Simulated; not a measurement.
# Se2Ni2Cl6, a composed functional: a self-consistent calculation at fixed positions

Program: an electronic-structure code (development build), plane waves with its own PAW datasets. The cell is a known structure type with other elements put in, at an estimated volume. It was generated, and needn't be a real material.

## Input

Lengths are in Å, energies in eV and positions fractional. Keys for the starting density, mixing and convergence are left out.

```yaml
crystal:
  lattice:
    - [6.80032553, 0.0, 0.0]
    - [-3.40016277, 5.88925652, 0.0]
    - [0.0, 0.0, 5.63675037]
  atoms:
    - { symbol: Se, position: [0.3333, 0.6667, 0.75] }
    - { symbol: Se, position: [0.6666, 0.3333, 0.25] }
    - { symbol: Ni, position: [0.0, 0.0, 0.0] }
    - { symbol: Ni, position: [0.0, 0.0, 0.5] }
    - { symbol: Cl, position: [0.15346, 0.30692, 0.25] }
    - { symbol: Cl, position: [0.84654, 0.15346, 0.75] }
    - { symbol: Cl, position: [0.69308, 0.84654, 0.25] }
    - { symbol: Cl, position: [0.84654, 0.69308, 0.75] }
    - { symbol: Cl, position: [0.15346, 0.84654, 0.25] }
    - { symbol: Cl, position: [0.30692, 0.15346, 0.75] }
kpoints:
  mp_grid: { grid: [3, 3, 3], shift: [0.0, 0.0, 0.0] }
magnetization:
  spin_polarized: false
scf:
  occupations: { method: fermi_dirac }
  lower_state_search: "off"
hamiltonian:
  pseudopotentials: { kind: paw }
  xc: { exchange: r2scan, correlation: pbe }
basis:
  ecutwfc: 500
```

## Result

- Free energy: -29146.3152 eV per cell, -2914.6315 eV per atom (its zero depends on the PAW datasets)
- Energy extrapolated to zero smearing: -29146.1080 eV per cell
- Valence electrons: 110
- k-points at the start of the run: 8
- Spin: not polarised

Electrons near each atom are the smooth valence density's integral over a sphere (radii in Å: Se 1.40, Ni 1.38, Cl 1.28). The spheres may overlap, only waves up to 11 Å⁻¹ are summed, and the values aren't ionic charges.

| Atom | Electrons |
|---|---|
| Se 1 | 14.47 |
| Se 2 | 14.47 |
| Ni 3 | 17.78 |
| Ni 4 | 17.78 |
| Cl 5 | 6.20 |
| Cl 6 | 6.20 |
| Cl 7 | 6.20 |
| Cl 8 | 6.20 |
| Cl 9 | 6.20 |
| Cl 10 | 6.20 |

Long-wave Fourier components of the smooth valence density, as its integral over the cell times exp(-iG·r), in electrons:

| h k l | d, Å | Re | Im |
|---|---|---|---|
| 0 1 0 | 5.889 | 27.8 | 0.00 |
| 1 0 0 | 5.889 | 27.8 | 0.00 |
| 1 -1 0 | 5.889 | 27.8 | 0.00 |
| 0 1 1 | 4.072 | -15.2 | 0.00 |
| 0 1 -1 | 4.072 | 15.2 | 0.00 |
| 1 0 1 | 4.072 | 15.2 | 0.01 |
| 1 0 -1 | 4.072 | -15.2 | -0.01 |
| 1 -1 1 | 4.072 | -15.2 | -0.01 |
| 1 -1 -1 | 4.072 | 15.2 | 0.01 |
| 1 1 0 | 3.400 | 43.9 | 0.01 |
| 1 -2 0 | 3.400 | 43.9 | 0.01 |
| 2 -1 0 | 3.400 | 43.9 | 0.01 |
| 0 2 0 | 2.945 | 6.31 | 0.00 |
| 2 0 0 | 2.945 | 6.32 | -0.01 |

This state isn't known to be the ground state.
